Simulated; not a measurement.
# Zr3In, PBE: a self-consistent calculation at fixed positions

Program: an electronic-structure code (development build), plane waves with its own PAW datasets. The cell is strained, with displaced atoms. It was generated, and needn't be a real material.

## Input

Lengths are in Å, energies in eV and positions fractional. Keys for the starting density, mixing and convergence are left out.

```yaml
crystal:
  lattice:
    - [4.353317, 0.004911, -0.025702]
    - [0.004911, 4.351191, -0.018821]
    - [-0.025702, -0.018821, 4.42135]
  atoms:
    - { symbol: Zr, position: [0.99341, 0.499093, 0.499852] }
    - { symbol: Zr, position: [0.492916, 0.007314, 0.506126] }
    - { symbol: Zr, position: [0.500791, 0.504046, 0.992318] }
    - { symbol: In, position: [0.999417, 0.004855, 0.008474] }
kpoints:
  mp_grid: { grid: [4, 4, 4], shift: [0.0, 0.5, 0.0] }
magnetization:
  spin_polarized: false
scf:
  occupations: { method: fermi_dirac }
  lower_state_search: "off"
hamiltonian:
  pseudopotentials: { kind: paw }
  xc: pbe
basis:
  ecutwfc: 420
```

## Result

- Free energy: -18150.2474 eV per cell, -4537.5619 eV per atom (its zero depends on the PAW datasets)
- Energy extrapolated to zero smearing: -18150.1918 eV per cell
- Valence electrons: 49
- k-points at the start of the run: 32
- Spin: not polarised

Electrons near each atom are the smooth valence density's integral over a sphere (radii in Å: Zr 1.40, In 1.40). The spheres may overlap, only waves up to 11 Å⁻¹ are summed, and the values aren't ionic charges.

| Atom | Electrons |
|---|---|
| Zr 1 | 10.18 |
| Zr 2 | 10.17 |
| Zr 3 | 10.17 |
| In 4 | 11.76 |

Long-wave Fourier components of the smooth valence density, as its integral over the cell times exp(-iG·r), in electrons:

| h k l | d, Å | Re | Im |
|---|---|---|---|
| 0 0 1 | 4.421 | 1.41 | 0.21 |
| 1 0 0 | 4.353 | 1.44 | 0.05 |
| 0 1 0 | 4.351 | 1.41 | -0.53 |
| 1 0 -1 | 3.120 | 1.68 | 1.05 |
| 0 1 -1 | 3.115 | 1.72 | 0.71 |
| 0 1 1 | 3.088 | 1.70 | -0.23 |
| 1 0 1 | 3.084 | 1.70 | -0.88 |
| 1 1 0 | 3.081 | 1.71 | -0.67 |
| 1 -1 0 | 3.074 | 1.73 | -0.38 |
| 1 1 -1 | 2.545 | 20.6 | 0.19 |
| 1 -1 -1 | 2.526 | 20.4 | 1.19 |
| 1 -1 1 | 2.521 | 20.4 | 0.62 |
| 1 1 1 | 2.511 | 20.2 | -0.38 |
| 0 0 2 | 2.211 | 16.8 | -0.52 |

This state isn't known to be the ground state.
